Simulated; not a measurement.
# Lu2Be2As2, PBE: a self-consistent calculation at fixed positions

Program: an electronic-structure code (development build), plane waves with its own PAW datasets. The cell is a known structure type with other elements put in, at an estimated volume. It was generated, and needn't be a real material.

## Input

Lengths are in Å, energies in eV and positions fractional. Keys for the starting density, mixing and convergence are left out.

```yaml
crystal:
  lattice:
    - [3.921201, 0.0, 0.0]
    - [-1.9606, 3.395862, 0.0]
    - [0.0, 0.0, 9.185053]
  atoms:
    - { symbol: Lu, position: [0.0, 0.0, 0.0] }
    - { symbol: Lu, position: [0.0, 0.0, 0.5] }
    - { symbol: Be, position: [0.3333, 0.6667, 0.75] }
    - { symbol: Be, position: [0.6666, 0.3333, 0.25] }
    - { symbol: As, position: [0.3333, 0.6667, 0.25] }
    - { symbol: As, position: [0.6666, 0.3333, 0.75] }
kpoints:
  mp_grid: { grid: [5, 5, 2], shift: [0.0, 0.0, 0.0] }
magnetization:
  spin_polarized: false
scf:
  occupations: { method: gaussian, width: 0.0494 }
  lower_state_search: "off"
hamiltonian:
  pseudopotentials: { kind: paw }
  xc: pbe
basis:
  ecutwfc: 420
```

## Result

- Free energy: -39365.6584 eV per cell, -6560.9431 eV per atom (its zero depends on the PAW datasets)
- Energy extrapolated to zero smearing: -39365.6536 eV per cell
- Valence electrons: 84
- k-points at the start of the run: 18
- Spin: not polarised

Electrons near each atom are the smooth valence density's integral over a sphere (radii in Å: Lu 1.40, Be 1.31, As 1.40). The spheres may overlap, only waves up to 11 Å⁻¹ are summed, and the values aren't ionic charges.

| Atom | Electrons |
|---|---|
| Lu 1 | 22.69 |
| Lu 2 | 22.69 |
| Be 3 | 1.98 |
| Be 4 | 1.98 |
| As 5 | 14.20 |
| As 6 | 14.20 |

Long-wave Fourier components of the smooth valence density, as its integral over the cell times exp(-iG·r), in electrons:

| h k l | d, Å | Re | Im |
|---|---|---|---|
| 0 0 2 | 4.593 | 14.3 | 0.00 |
| 0 1 0 | 3.396 | 24.8 | 0.00 |
| 1 0 0 | 3.396 | 24.8 | 0.00 |
| 1 -1 0 | 3.396 | 24.8 | 0.00 |
| 0 1 1 | 3.185 | 16.9 | 0.00 |
| 0 1 -1 | 3.185 | -16.9 | 0.00 |
| 1 0 1 | 3.185 | -16.9 | -0.01 |
| 1 0 -1 | 3.185 | 16.9 | 0.01 |
| 1 -1 1 | 3.185 | 16.9 | 0.01 |
| 1 -1 -1 | 3.185 | -16.9 | -0.01 |
| 0 1 2 | 2.731 | 42.1 | 0.00 |
| 0 1 -2 | 2.731 | 42.1 | 0.00 |
| 1 0 2 | 2.731 | 42.1 | 0.00 |
| 1 0 -2 | 2.731 | 42.1 | 0.00 |

This state isn't known to be the ground state.
